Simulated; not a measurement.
# B8N9, r2SCAN: a self-consistent calculation at fixed positions

Program: an electronic-structure code (development build), plane waves with its own PAW datasets. The cell is a slab in vacuum. It was generated, and needn't be a real material.

## Input

Lengths are in Å, energies in eV and positions fractional. Keys for the starting density, mixing and convergence are left out.

```yaml
crystal:
  lattice:
    - [7.54464181, 0.0, 0.0]
    - [-3.7723209, 6.53385147, 0.0]
    - [0.0, 0.0, 12.0]
  atoms:
    - { symbol: B, position: [0.0, 0.333333333, 0.5] }
    - { symbol: B, position: [0.0, 0.666666667, 0.5] }
    - { symbol: B, position: [0.333333333, 0.0, 0.5] }
    - { symbol: B, position: [0.333333333, 0.333333333, 0.5] }
    - { symbol: B, position: [0.333333333, 0.666666667, 0.5] }
    - { symbol: B, position: [0.666666667, 0.0, 0.5] }
    - { symbol: B, position: [0.666666667, 0.333333333, 0.5] }
    - { symbol: B, position: [0.666666667, 0.666666667, 0.5] }
    - { symbol: "N", position: [0.11621816, 0.232436319, 0.5], spin: 1.0 }
    - { symbol: "N", position: [0.111111111, 0.555555556, 0.5] }
    - { symbol: "N", position: [0.11621816, 0.88378184, 0.5], spin: 1.0 }
    - { symbol: "N", position: [0.444444444, 0.222222222, 0.5] }
    - { symbol: "N", position: [0.444444444, 0.555555556, 0.5] }
    - { symbol: "N", position: [0.444444444, 0.888888889, 0.5] }
    - { symbol: "N", position: [0.777777778, 0.222222222, 0.5] }
    - { symbol: "N", position: [0.777777778, 0.555555556, 0.5] }
    - { symbol: "N", position: [0.767563681, 0.88378184, 0.5], spin: 1.0 }
kpoints:
  mp_grid: { grid: [3, 3, 1], shift: [0.0, 0.0, 0.0] }
magnetization:
  spin_polarized: true
scf:
  occupations: { method: fermi_dirac }
hamiltonian:
  pseudopotentials: { kind: paw }
  xc: r2scan
basis:
  ecutwfc: 500
```

## Result

- Free energy: -4729.8317 eV per cell, -278.2254 eV per atom (its zero depends on the PAW datasets)
- Energy extrapolated to zero smearing: -4729.7765 eV per cell
- Valence electrons: 69
- k-points at the start of the run: 3
- Spin: collinear
- Total spin moment of the cell: about 3.0 μB

Electrons near each atom are the smooth valence density's integral over a sphere (radii in Å: B 1.15, N 1.02). The spheres may overlap, only waves up to 11 Å⁻¹ are summed, and the values aren't ionic charges. The spin moments are the program's own, from other spheres that don't overlap.

| Atom | Electrons | Spin moment, μB |
|---|---|---|
| B 1 | 4.51 | -0.01 |
| B 2 | 4.51 | -0.01 |
| B 3 | 4.51 | -0.01 |
| B 4 | 4.51 | -0.01 |
| B 5 | 4.43 | -0.01 |
| B 6 | 4.51 | -0.01 |
| B 7 | 4.44 | -0.01 |
| B 8 | 4.51 | -0.01 |
| N 9 | 5.12 | 0.45 |
| N 10 | 5.51 | 0.08 |
| N 11 | 5.12 | 0.45 |
| N 12 | 5.51 | 0.07 |
| N 13 | 5.51 | 0.08 |
| N 14 | 5.51 | 0.08 |
| N 15 | 5.51 | 0.07 |
| N 16 | 5.51 | 0.07 |
| N 17 | 5.12 | 0.45 |

Long-wave Fourier components of the smooth valence density, as its integral over the cell times exp(-iG·r), in electrons:

| h k l | d, Å | Re | Im |
|---|---|---|---|
| 0 0 1 | 12.000 | -66.6 | 0.00 |
| 0 1 0 | 6.534 | -2.80 | 0.21 |
| 1 0 0 | 6.534 | -2.80 | -0.21 |
| 1 -1 0 | 6.534 | -2.80 | 0.21 |
| 0 0 2 | 6.000 | 60.0 | 0.00 |
| 0 1 1 | 5.738 | 2.70 | -0.20 |
| 0 1 -1 | 5.738 | 2.70 | -0.20 |
| 1 0 1 | 5.738 | 2.70 | 0.20 |
| 1 0 -1 | 5.738 | 2.70 | 0.20 |
| 1 -1 1 | 5.738 | 2.70 | -0.20 |
| 1 -1 -1 | 5.738 | 2.70 | -0.20 |
| 0 1 2 | 4.419 | -2.43 | 0.17 |
| 0 1 -2 | 4.419 | -2.43 | 0.17 |
| 1 0 2 | 4.419 | -2.43 | -0.17 |

This state isn't known to be the ground state.
